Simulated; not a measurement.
# Sm2Sb4Cu2, PBE: a self-consistent calculation at fixed positions

Program: an electronic-structure code (development build), plane waves with its own PAW datasets. The cell is a known structure type with other elements put in, then strained and with its atoms displaced. It was generated, and needn't be a real material.

## Input

Lengths are in Å, energies in eV and positions fractional. Keys for the starting density, mixing and convergence are left out.

```yaml
crystal:
  lattice:
    - [-0.032888, 4.237355, 0.080979]
    - [4.226135, -0.032888, -0.12364]
    - [2.409524, 1.897298, -10.998774]
  atoms:
    - { symbol: Sm, position: [0.12742, 0.106778, 0.777783] }
    - { symbol: Sm, position: [0.928344, 0.873028, 0.23844] }
    - { symbol: Sb, position: [0.285957, 0.378409, 0.306973] }
    - { symbol: Sb, position: [0.704579, 0.677177, 0.673969] }
    - { symbol: Cu, position: [0.734139, 0.292797, 0.483633] }
    - { symbol: Cu, position: [0.253036, 0.842052, 0.501981] }
    - { symbol: Sb, position: [0.473619, 0.919134, 0.001549] }
    - { symbol: Sb, position: [0.96457, 0.516686, 0.016369] }
kpoints:
  mp_grid: { grid: [4, 5, 2], shift: [0.0, 0.0, 0.5] }
magnetization:
  spin_polarized: false
scf:
  occupations: { method: fermi_dirac }
  lower_state_search: "off"
hamiltonian:
  pseudopotentials: { kind: paw }
  xc: pbe
basis:
  ecutwfc: 420
```

## Result

- Free energy: -55671.1170 eV per cell, -6958.8896 eV per atom (its zero depends on the PAW datasets)
- Energy extrapolated to zero smearing: -55670.3263 eV per cell
- Valence electrons: 130
- k-points at the start of the run: 20
- Spin: not polarised

Electrons near each atom are the smooth valence density's integral over a sphere (radii in Å: Sm 1.40, Sb 1.40, Cu 1.40). The spheres may overlap, only waves up to 11 Å⁻¹ are summed, and the values aren't ionic charges.

| Atom | Electrons |
|---|---|
| Sm 1 | 13.71 |
| Sm 2 | 13.87 |
| Sb 3 | 13.28 |
| Sb 4 | 13.15 |
| Cu 5 | 18.23 |
| Cu 6 | 18.26 |
| Sb 7 | 13.27 |
| Sb 8 | 13.26 |

Long-wave Fourier components of the smooth valence density, as its integral over the cell times exp(-iG·r), in electrons:

| h k l | d, Å | Re | Im |
|---|---|---|---|
| 0 0 1 | 10.958 | -16.4 | -4.18 |
| 0 0 2 | 5.479 | 17.5 | 0.87 |
| 0 1 1 | 4.189 | -1.58 | 11.7 |
| 1 0 0 | 4.187 | 10.2 | -2.83 |
| 1 0 1 | 4.129 | 1.29 | -5.10 |
| 0 1 0 | 4.101 | 6.82 | 7.78 |
| 0 1 2 | 3.749 | 16.5 | 4.54 |
| 1 0 -1 | 3.724 | 10.4 | 2.19 |
| 0 0 3 | 3.653 | 1.12 | -2.92 |
| 1 0 2 | 3.606 | 0.08 | 4.23 |
| 0 1 -1 | 3.567 | 3.81 | 0.45 |
| 0 1 3 | 3.131 | -31.2 | 12.0 |
| 1 0 -2 | 3.104 | -25.6 | 4.18 |
| 1 -1 0 | 3.010 | -10.0 | -13.7 |

This state isn't known to be the ground state.
